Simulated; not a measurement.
# Hf2Si2Se2, r2SCAN: a self-consistent calculation at fixed positions

Program: an electronic-structure code (development build), plane waves with its own PAW datasets. The cell is a known structure type with other elements put in, then strained and with its atoms displaced. It was generated, and needn't be a real material.

## Input

Lengths are in Å, energies in eV and positions fractional. Keys for the starting density, mixing and convergence are left out.

```yaml
crystal:
  lattice:
    - [3.584622, -0.012383, 0.012456]
    - [-0.012383, 3.618657, 0.021292]
    - [0.033025, 0.056451, 9.256194]
  atoms:
    - { symbol: Hf, position: [0.965337, 0.496279, 0.210488] }
    - { symbol: Hf, position: [0.518751, 0.045973, 0.78328] }
    - { symbol: Si, position: [0.012005, 0.031292, 0.004749] }
    - { symbol: Si, position: [0.545907, 0.479417, 0.021538] }
    - { symbol: Se, position: [0.984517, 0.462798, 0.649486] }
    - { symbol: Se, position: [0.520579, 0.953849, 0.376284] }
kpoints:
  mp_grid: { grid: [5, 5, 2], shift: [0.0, 0.0, 0.5] }
magnetization:
  spin_polarized: false
scf:
  occupations: { method: gaussian, width: 0.1854 }
  lower_state_search: "off"
hamiltonian:
  pseudopotentials: { kind: paw }
  xc: r2scan
basis:
  ecutwfc: 500
```

## Result

- Free energy: -43705.1497 eV per cell, -7284.1916 eV per atom (its zero depends on the PAW datasets)
- Energy extrapolated to zero smearing: -43705.1453 eV per cell
- Valence electrons: 92
- k-points at the start of the run: 25
- Spin: not polarised

Electrons near each atom are the smooth valence density's integral over a sphere (radii in Å: Hf 1.40, Si 1.40, Se 1.40). The spheres may overlap, only waves up to 11 Å⁻¹ are summed, and the values aren't ionic charges.

| Atom | Electrons |
|---|---|
| Hf 1 | 24.13 |
| Hf 2 | 23.97 |
| Si 3 | 3.79 |
| Si 4 | 3.92 |
| Se 5 | 15.15 |
| Se 6 | 14.99 |

Long-wave Fourier components of the smooth valence density, as its integral over the cell times exp(-iG·r), in electrons:

| h k l | d, Å | Re | Im |
|---|---|---|---|
| 0 0 1 | 9.255 | -1.71 | 1.21 |
| 0 0 2 | 4.628 | -37.6 | -1.63 |
| 0 1 0 | 3.618 | -1.07 | -5.92 |
| 1 0 0 | 3.584 | -0.15 | 9.60 |
| 0 1 1 | 3.384 | 7.18 | 16.1 |
| 0 1 -1 | 3.356 | -11.5 | -21.0 |
| 1 0 1 | 3.351 | 4.08 | -17.8 |
| 1 0 -1 | 3.335 | 0.14 | 17.9 |
| 0 0 3 | 3.085 | -2.21 | -6.45 |
| 0 1 2 | 2.867 | -0.33 | 40.1 |
| 1 0 2 | 2.844 | -1.78 | -40.0 |
| 0 1 -2 | 2.834 | 6.99 | -29.5 |
| 1 0 -2 | 2.824 | -3.09 | 29.7 |
| 1 -1 0 | 2.555 | -47.6 | -0.59 |

This state isn't known to be the ground state.
